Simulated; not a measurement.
# Hg2Cs4S4, B3LYP: a self-consistent calculation at fixed positions

Program: an electronic-structure code (development build), plane waves with its own PAW datasets. The cell is a known structure type with other elements put in, then strained and with its atoms displaced. It was generated, and needn't be a real material.

## Input

Lengths are in Å, energies in eV and positions fractional. Keys for the starting density, mixing and convergence are left out.

```yaml
crystal:
  lattice:
    - [8.462596, -0.038303, 0.10468]
    - [-0.048342, 9.945524, 0.007977]
    - [0.060253, 0.003638, 4.566563]
  atoms:
    - { symbol: Hg, position: [0.498665, 0.499799, 0.002038] }
    - { symbol: Hg, position: [0.018067, 0.002353, 0.013668] }
    - { symbol: Cs, position: [0.389179, 0.838288, 0.522291] }
    - { symbol: Cs, position: [0.597824, 0.182884, 0.505728] }
    - { symbol: Cs, position: [0.876452, 0.683016, 0.487363] }
    - { symbol: Cs, position: [0.110444, 0.331565, 0.487164] }
    - { symbol: S, position: [0.227487, 0.600744, 0.968877] }
    - { symbol: S, position: [0.77373, 0.388148, 0.979993] }
    - { symbol: S, position: [0.73184, 0.909797, 0.996546] }
    - { symbol: S, position: [0.254753, 0.086883, 0.975495] }
kpoints:
  mp_grid: { grid: [2, 1, 3], shift: [0, 0, 0] }
magnetization:
  spin_polarized: false
scf:
  occupations: { method: methfessel_paxton, width: 0.0401 }
hamiltonian:
  pseudopotentials: { kind: paw }
  xc: b3lyp
basis:
  ecutwfc: 420
```

## Result

The hybrid ran on the mesh above. Its free energy and density were then corrected to a 2×2×4 mesh, by adding the change that a BLYP run showed between the two meshes.

- Free energy: -54040.2288 eV per cell, -5404.0229 eV per atom (its zero depends on the PAW datasets)
- Valence electrons: 100
- k-points at the start of the run: 4
- Spin: not polarised

Electrons near each atom are the smooth valence density's integral over a sphere (radii in Å: Hg 1.40, Cs 1.40, S 1.32). The spheres may overlap, only waves up to 11 Å⁻¹ are summed, and the values aren't ionic charges.

| Atom | Electrons |
|---|---|
| Hg 1 | 18.50 |
| Hg 2 | 18.72 |
| Cs 3 | 6.69 |
| Cs 4 | 6.69 |
| Cs 5 | 6.69 |
| Cs 6 | 6.69 |
| S 7 | 5.19 |
| S 8 | 5.19 |
| S 9 | 5.20 |
| S 10 | 5.48 |

Long-wave Fourier components of the smooth valence density, as its integral over the cell times exp(-iG·r), in electrons:

| h k l | d, Å | Re | Im |
|---|---|---|---|
| 0 1 0 | 9.945 | 1.05 | -0.66 |
| 1 0 0 | 8.460 | -0.08 | -2.26 |
| 1 -1 0 | 6.474 | 23.9 | -2.14 |
| 1 1 0 | 6.414 | 23.9 | -2.20 |
| 0 2 0 | 4.973 | 26.2 | 1.32 |
| 0 0 1 | 4.566 | 28.0 | 0.64 |
| 1 -2 0 | 4.305 | 5.32 | -3.26 |
| 1 2 0 | 4.269 | -5.31 | -4.29 |
| 2 0 0 | 4.230 | 17.4 | -3.56 |
| 0 1 1 | 4.152 | 0.06 | -1.01 |
| 0 1 -1 | 4.146 | 0.62 | 0.51 |
| 1 0 1 | 4.061 | 1.85 | -3.91 |
| 1 0 -1 | 3.975 | -0.12 | 0.39 |
| 2 -1 0 | 3.906 | 13.7 | -1.78 |

This state isn't known to be the ground state.
